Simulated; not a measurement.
# Cl2F6V2, r2SCAN +U: a self-consistent calculation at fixed positions

Program: an electronic-structure code (development build), plane waves with its own PAW datasets. The cell is a known structure type with other elements put in, at an estimated volume. It was generated, and needn't be a real material.

## Input

Lengths are in Å, energies in eV and positions fractional. Keys for the starting density, mixing and convergence are left out.

```yaml
crystal:
  lattice:
    - [3.91583537, 0.0, 3.91583537]
    - [0.0, 3.91583537, 0.0]
    - [3.91583537, 0.0, -3.91583537]
  atoms:
    - { symbol: Cl, position: [0.0, 0.0, 0.0] }
    - { symbol: Cl, position: [0.5, 0.0, 0.5] }
    - { symbol: F, position: [0.25, 0.5, 0.25] }
    - { symbol: F, position: [0.75, 0.5, 0.75] }
    - { symbol: F, position: [0.25, 0.5, 0.75] }
    - { symbol: F, position: [0.75, 0.5, 0.25] }
    - { symbol: F, position: [0.0, 0.0, 0.5] }
    - { symbol: F, position: [0.5, 0.0, 0.0] }
    - { symbol: V, position: [0.0, 0.5, 0.5], spin: 2.0 }
    - { symbol: V, position: [0.5, 0.5, 0.0], spin: -2.0 }
kpoints:
  mp_grid: { grid: [3, 5, 3], shift: [0.0, 0.5, 0.0] }
magnetization:
  spin_polarized: true
scf:
  occupations: { method: fermi_dirac, width: 0.0143 }
hamiltonian:
  pseudopotentials: { kind: paw }
  xc: r2scan
  hubbard:
    projectors: all-electron-ortho-atomic
    sites: [{ species: V, l: d, u_eff: 6.83 }]
basis:
  ecutwfc: 500
```

## Result

- Free energy: -12858.2386 eV per cell, -1285.8239 eV per atom (its zero depends on the PAW datasets)
- Energy extrapolated to zero smearing: -12858.2386 eV per cell
- Valence electrons: 82
- k-points at the start of the run: 23 (the crystal's symmetry wasn't imposed)
- Spin: collinear
- Total spin moment of the cell: about 2.0 μB

Electrons near each atom are the smooth valence density's integral over a sphere (radii in Å: Cl 1.28, F 0.96, V 1.40). The spheres may overlap, only waves up to 11 Å⁻¹ are summed, and the values aren't ionic charges. The spin moments are the program's own, from other spheres that don't overlap.

| Atom | Electrons | Spin moment, μB |
|---|---|---|
| Cl 1 | 5.99 | 0.76 |
| Cl 2 | 5.99 | 0.76 |
| F 3 | 6.81 | 0.05 |
| F 4 | 6.81 | 0.05 |
| F 5 | 6.81 | 0.05 |
| F 6 | 6.81 | 0.05 |
| F 7 | 6.81 | 0.05 |
| F 8 | 6.81 | 0.04 |
| V 9 | 12.49 | 1.58 |
| V 10 | 12.49 | -1.59 |

Long-wave Fourier components of the smooth valence density, as its integral over the cell times exp(-iG·r), in electrons:

| h k l | d, Å | Re | Im |
|---|---|---|---|
| 0 1 0 | 3.916 | -21.6 | 0.00 |
| 1 0 1 | 3.916 | -21.7 | 0.00 |
| 1 0 -1 | 3.916 | -21.6 | 0.00 |
| 1 1 0 | 3.197 | -0.20 | 0.00 |
| 1 -1 0 | 3.197 | 0.21 | 0.00 |
| 0 0 2 | 2.769 | 10.8 | 0.00 |
| 1 1 1 | 2.769 | 10.8 | 0.00 |
| 1 1 -1 | 2.769 | 10.8 | 0.00 |
| 1 -1 1 | 2.769 | 10.8 | 0.00 |
| 1 -1 -1 | 2.769 | 10.8 | 0.00 |
| 2 0 0 | 2.769 | 10.8 | 0.00 |
| 1 0 2 | 2.477 | -0.18 | 0.00 |
| 1 0 -2 | 2.477 | 0.19 | 0.00 |
| 2 0 1 | 2.477 | -0.19 | 0.00 |

This state isn't known to be the ground state.
